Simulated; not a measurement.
# O3SLa, HSE06: a self-consistent calculation at fixed positions

Program: an electronic-structure code (development build), plane waves with its own PAW datasets. The cell is a known structure type with other elements put in, at an estimated volume. It was generated, and needn't be a real material.

## Input

Lengths are in Å, energies in eV and positions fractional. Keys for the starting density, mixing and convergence are left out.

```yaml
crystal:
  lattice:
    - [4.033727, 0.0, 0.0]
    - [0.0, 4.033727, 0.0]
    - [0.0, 0.0, 4.033727]
  atoms:
    - { symbol: O, position: [0.5, 0.5, 0.0] }
    - { symbol: O, position: [0.0, 0.5, 0.5] }
    - { symbol: O, position: [0.5, 0.0, 0.5] }
    - { symbol: S, position: [0.5, 0.5, 0.5] }
    - { symbol: La, position: [0.0, 0.0, 0.0] }
kpoints:
  mp_grid: { grid: [3, 3, 3], shift: [0, 0, 0] }
magnetization:
  spin_polarized: false
scf:
  occupations: { method: fermi_dirac }
hamiltonian:
  pseudopotentials: { kind: paw }
  xc: hse06
basis:
  ecutwfc: 420
```

## Result

The hybrid ran on the mesh above. Its free energy and density were then corrected to a 5×5×5 mesh, by adding the change that a PBE run showed between the two meshes.

- Free energy: -8857.3649 eV per cell, -1771.4730 eV per atom (its zero depends on the PAW datasets)
- Valence electrons: 35
- k-points at the start of the run: 4
- Spin: not polarised

Electrons near each atom are the smooth valence density's integral over a sphere (radii in Å: O 0.95, S 1.32, La 1.40). The spheres may overlap, only waves up to 11 Å⁻¹ are summed, and the values aren't ionic charges.

| Atom | Electrons |
|---|---|
| O 1 | 5.62 |
| O 2 | 5.62 |
| O 3 | 5.62 |
| S 4 | 5.52 |
| La 5 | 7.92 |

Long-wave Fourier components of the smooth valence density, as its integral over the cell times exp(-iG·r), in electrons:

| h k l | d, Å | Re | Im |
|---|---|---|---|
| 0 0 1 | 4.034 | -2.90 | 0.00 |
| 0 1 0 | 4.034 | -2.90 | 0.00 |
| 1 0 0 | 4.034 | -2.90 | 0.00 |
| 0 1 1 | 2.852 | 1.44 | 0.00 |
| 0 1 -1 | 2.852 | 1.44 | 0.00 |
| 1 0 1 | 2.852 | 1.44 | 0.00 |
| 1 0 -1 | 2.852 | 1.44 | 0.00 |
| 1 1 0 | 2.852 | 1.44 | 0.00 |
| 1 -1 0 | 2.852 | 1.44 | 0.00 |
| 1 1 1 | 2.329 | 11.8 | 0.00 |
| 1 1 -1 | 2.329 | 11.8 | 0.00 |
| 1 -1 1 | 2.329 | 11.8 | 0.00 |
| 1 -1 -1 | 2.329 | 11.8 | 0.00 |
| 0 0 2 | 2.017 | 11.3 | 0.00 |

This state isn't known to be the ground state.
